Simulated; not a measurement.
# CN4H12, r2SCAN: a self-consistent calculation at fixed positions

Program: an electronic-structure code (development build), plane waves with its own PAW datasets. The system is an isolated atom, molecule or cluster in a periodic box.

## Input

Lengths are in Å, energies in eV and positions fractional. Keys for the starting density, mixing and convergence are left out.

```yaml
crystal:
  lattice:
    - [12.34434, 0.0, 0.0]
    - [0.0, 12.268231, 0.0]
    - [0.0, 0.0, 12.335695]
  atoms:
    - { symbol: C, position: [0.481755783, 0.507513439, 0.486198422] }
    - { symbol: "N", position: [0.584933583, 0.469970877, 0.426400624] }
    - { symbol: H, position: [0.654092015, 0.490928966, 0.470379034] }
    - { symbol: H, position: [0.587845807, 0.389339904, 0.412258385] }
    - { symbol: H, position: [0.592457834, 0.511574218, 0.350610193] }
    - { symbol: "N", position: [0.410973, 0.406378181, 0.510135465] }
    - { symbol: H, position: [0.45572007, 0.348053914, 0.553219263] }
    - { symbol: H, position: [0.345907985, 0.424550143, 0.546881347] }
    - { symbol: H, position: [0.39294542, 0.367193731, 0.435615037] }
    - { symbol: "N", position: [0.419390847, 0.589380766, 0.416320632] }
    - { symbol: H, position: [0.465101415, 0.651946086, 0.403810781] }
    - { symbol: H, position: [0.398619292, 0.553049647, 0.346150403] }
    - { symbol: H, position: [0.352647486, 0.609411319, 0.457224044] }
    - { symbol: "N", position: [0.51413671, 0.556136434, 0.592172154] }
    - { symbol: H, position: [0.595190477, 0.556592573, 0.599470364] }
    - { symbol: H, position: [0.488092143, 0.632085499, 0.59687208] }
    - { symbol: H, position: [0.480272401, 0.515293095, 0.653849597] }
kpoints:
  mp_grid: { grid: [1, 1, 1], shift: [0.0, 0.0, 0.0] }
magnetization:
  spin_polarized: false
scf:
  occupations: { method: fermi_dirac }
  lower_state_search: "off"
hamiltonian:
  pseudopotentials: { kind: paw }
  xc: r2scan
basis:
  ecutwfc: 500
```

## Result

- Free energy: -1971.3018 eV per cell, -115.9589 eV per atom (its zero depends on the PAW datasets)
- Energy extrapolated to zero smearing: -1971.0829 eV per cell
- Valence electrons: 36
- k-points at the start of the run: 1
- Spin: not polarised

Electrons near each atom are the smooth valence density's integral over a sphere (radii in Å: C 1.06, N 1.02, H 0.66). The spheres may overlap, only waves up to 11 Å⁻¹ are summed, and the values aren't ionic charges.

| Atom | Electrons |
|---|---|
| C 1 | 4.56 |
| N 2 | 5.58 |
| H 3 | 0.90 |
| H 4 | 0.96 |
| H 5 | 0.85 |
| N 6 | 5.64 |
| H 7 | 0.88 |
| H 8 | 1.08 |
| H 9 | 0.86 |
| N 10 | 5.73 |
| H 11 | 1.04 |
| H 12 | 0.96 |
| H 13 | 0.98 |
| N 14 | 5.75 |
| H 15 | 0.97 |
| H 16 | 1.00 |
| H 17 | 0.97 |

Long-wave Fourier components of the smooth valence density, as its integral over the cell times exp(-iG·r), in electrons:

| h k l | d, Å | Re | Im |
|---|---|---|---|
| 1 0 0 | 12.344 | -30.2 | -3.41 |
| 0 0 1 | 12.336 | -30.4 | -2.84 |
| 0 1 0 | 12.268 | -30.4 | 1.10 |
| 1 0 1 | 8.726 | 25.4 | 5.14 |
| 1 0 -1 | 8.726 | 25.8 | 1.30 |
| 1 1 0 | 8.702 | 25.8 | 0.80 |
| 1 -1 0 | 8.702 | 25.7 | 3.35 |
| 0 1 1 | 8.699 | 25.9 | 2.09 |
| 0 1 -1 | 8.699 | 25.6 | -2.72 |
| 1 1 1 | 7.111 | -21.7 | -4.35 |
| 1 1 -1 | 7.111 | -21.7 | 1.42 |
| 1 -1 1 | 7.111 | -21.9 | -2.89 |
| 1 -1 -1 | 7.111 | -21.9 | -2.27 |
| 2 0 0 | 6.172 | 17.7 | 5.07 |

This state isn't known to be the ground state.
